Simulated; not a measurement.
# O8Ni2Mn4, PBE +U: a self-consistent calculation at fixed positions

Program: an electronic-structure code (development build), plane waves with its own PAW datasets. The cell is strained, with displaced atoms. It was generated, and needn't be a real material.

## Input

Lengths are in Å, energies in eV and positions fractional. Keys for the starting density, mixing and convergence are left out.

```yaml
crystal:
  lattice:
    - [0.110133, 4.009323, 4.107278]
    - [4.1525, -0.084818, 4.302228]
    - [3.985608, 4.037382, 0.082074]
  atoms:
    - { symbol: O, position: [0.361283, 0.37613, 0.387479] }
    - { symbol: O, position: [0.390708, 0.858267, 0.876764] }
    - { symbol: O, position: [0.378798, 0.387149, 0.853542] }
    - { symbol: O, position: [0.864612, 0.419876, 0.846223] }
    - { symbol: O, position: [0.817449, 0.398359, 0.376852] }
    - { symbol: O, position: [0.86051, 0.861632, 0.86057] }
    - { symbol: O, position: [0.39338, 0.811579, 0.40724] }
    - { symbol: O, position: [0.854721, 0.882388, 0.402552] }
    - { symbol: Ni, position: [0.984729, 0.983074, 0.00866] }
    - { symbol: Ni, position: [0.228365, 0.232435, 0.273274] }
    - { symbol: Mn, position: [0.643014, 0.598815, 0.656814] }
    - { symbol: Mn, position: [0.132242, 0.618984, 0.630972] }
    - { symbol: Mn, position: [0.634784, 0.643634, 0.104279] }
    - { symbol: Mn, position: [0.646023, 0.122884, 0.62566] }
kpoints:
  mp_grid: { grid: [4, 4, 4], shift: [0.0, 0.0, 0.0] }
magnetization:
  spin_polarized: true
scf:
  occupations: { method: tetrahedron }
hamiltonian:
  pseudopotentials: { kind: paw }
  xc: pbe
  hubbard:
    projectors: all-electron-ortho-atomic
    sites:
      - { species: Mn, l: d, u: 4.67, j: 0.8 }
      - { species: Ni, l: d, u: 3.42, j: 0.45 }
basis:
  ecutwfc: 420
```

## Result

- Free energy: -31801.6045 eV per cell, -2271.5432 eV per atom (its zero depends on the PAW datasets)
- Valence electrons: 144
- k-points at the start of the run: 36
- Spin: collinear
- Total spin moment of the cell: about 4.0 μB

Electrons near each atom are the smooth valence density's integral over a sphere (radii in Å: O 0.95, Ni 1.38, Mn 1.40). The spheres may overlap, only waves up to 11 Å⁻¹ are summed, and the values aren't ionic charges. The spin moments are the program's own, from other spheres that don't overlap.

| Atom | Electrons | Spin moment, μB |
|---|---|---|
| O 1 | 5.73 | -0.12 |
| O 2 | 5.79 | -0.03 |
| O 3 | 5.80 | -0.01 |
| O 4 | 5.92 | -0.01 |
| O 5 | 5.86 | -0.01 |
| O 6 | 5.93 | -0.08 |
| O 7 | 5.80 | -0.04 |
| O 8 | 5.81 | -0.03 |
| Ni 9 | 18.13 | -1.42 |
| Ni 10 | 17.93 | -1.47 |
| Mn 11 | 15.85 | 2.89 |
| Mn 12 | 15.60 | 3.17 |
| Mn 13 | 15.72 | -3.09 |
| Mn 14 | 15.43 | 3.19 |

Long-wave Fourier components of the smooth valence density, as its integral over the cell times exp(-iG·r), in electrons:

| h k l | d, Å | Re | Im |
|---|---|---|---|
| 0 1 0 | 4.881 | -5.01 | 6.86 |
| 1 1 1 | 4.749 | -6.78 | -2.12 |
| 0 0 1 | 4.622 | -4.12 | 7.61 |
| 1 0 0 | 4.583 | -0.75 | 8.35 |
| 1 1 0 | 4.155 | 0.39 | -0.09 |
| 1 0 1 | 4.064 | -4.18 | 1.18 |
| 0 1 1 | 4.007 | -1.17 | 1.49 |
| 1 2 1 | 2.987 | 27.0 | 3.09 |
| 0 1 -1 | 2.945 | 26.9 | 12.2 |
| 1 -1 0 | 2.872 | 27.5 | 1.12 |
| 2 1 1 | 2.868 | 26.6 | 2.52 |
| 1 1 2 | 2.836 | 27.0 | 1.21 |
| 1 0 -1 | 2.792 | 25.9 | 5.94 |
| 1 2 0 | 2.563 | 23.3 | 29.1 |

This state isn't known to be the ground state.
